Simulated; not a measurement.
# SmS2Rb, PBE +U: a self-consistent calculation at fixed positions

Program: an electronic-structure code (development build), plane waves with its own PAW datasets. The cell is strained, with displaced atoms. It was generated, and needn't be a real material.

## Input

Lengths are in Å, energies in eV and positions fractional. Keys for the starting density, mixing and convergence are left out.

```yaml
crystal:
  lattice:
    - [2.018795, 3.586682, 0.004427]
    - [-2.099173, 3.633088, -0.0473]
    - [0.122015, -2.452156, 7.540065]
  atoms:
    - { symbol: Sm, position: [0.487132, 0.510401, 0.498484] }
    - { symbol: S, position: [0.237155, 0.209566, 0.689256] }
    - { symbol: S, position: [0.770006, 0.759965, 0.30198] }
    - { symbol: Rb, position: [0.003801, 0.038512, 0.016206] }
kpoints:
  mp_grid: { grid: [5, 5, 3], shift: [0.0, 0.5, 0.5] }
magnetization:
  spin_polarized: true
scf:
  occupations: { method: fermi_dirac }
hamiltonian:
  pseudopotentials: { kind: paw }
  xc: pbe
  hubbard:
    projectors: all-electron-ortho-atomic
    sites: [{ species: Sm, l: f, u_eff: 4.58 }]
basis:
  ecutwfc: 420
```

## Result

- Free energy: -13321.9300 eV per cell, -3330.4825 eV per atom (its zero depends on the PAW datasets)
- Energy extrapolated to zero smearing: -13321.9289 eV per cell
- Valence electrons: 37
- k-points at the start of the run: 38
- Spin: collinear
- Total spin moment of the cell: about 5.0 μB

Electrons near each atom are the smooth valence density's integral over a sphere (radii in Å: Sm 1.40, S 1.32, Rb 1.40). The spheres may overlap, only waves up to 11 Å⁻¹ are summed, and the values aren't ionic charges. The spin moments are the program's own, from other spheres that don't overlap.

| Atom | Electrons | Spin moment, μB |
|---|---|---|
| Sm 1 | 13.59 | 5.04 |
| S 2 | 5.39 | -0.07 |
| S 3 | 5.40 | -0.06 |
| Rb 4 | 7.49 | 0.00 |

Eigenvalues of the Hubbard occupation matrices (spin up; spin down):

- Sm 1 4f: 0.04 0.10 1.00 1.00 1.00 1.00 1.00; 0.00 0.00 0.00 0.00 0.01 0.01 0.02

Long-wave Fourier components of the smooth valence density, as its integral over the cell times exp(-iG·r), in electrons:

| h k l | d, Å | Re | Im |
|---|---|---|---|
| 0 0 1 | 7.524 | -10.2 | -1.01 |
| 0 0 2 | 3.762 | 9.90 | -1.18 |
| 1 1 -1 | 3.570 | -4.27 | -0.87 |
| 0 1 0 | 3.550 | -3.85 | -0.44 |
| 1 0 0 | 3.508 | -4.05 | -0.92 |
| 0 1 -1 | 3.467 | 7.99 | -1.88 |
| 1 1 0 | 3.426 | 7.97 | -1.61 |
| 1 0 -1 | 3.364 | 8.01 | 1.37 |
| 1 1 -2 | 3.056 | 18.1 | -0.21 |
| 1 0 1 | 3.022 | 17.7 | 0.28 |
| 0 1 1 | 3.003 | 17.2 | -1.28 |
| 0 1 -2 | 2.858 | -1.70 | 0.65 |
| 1 1 1 | 2.803 | -1.76 | -1.27 |
| 1 0 -2 | 2.765 | -1.65 | -0.05 |

This state isn't known to be the ground state. An open f shell has many self-consistent states, and a run often ends in a higher one.
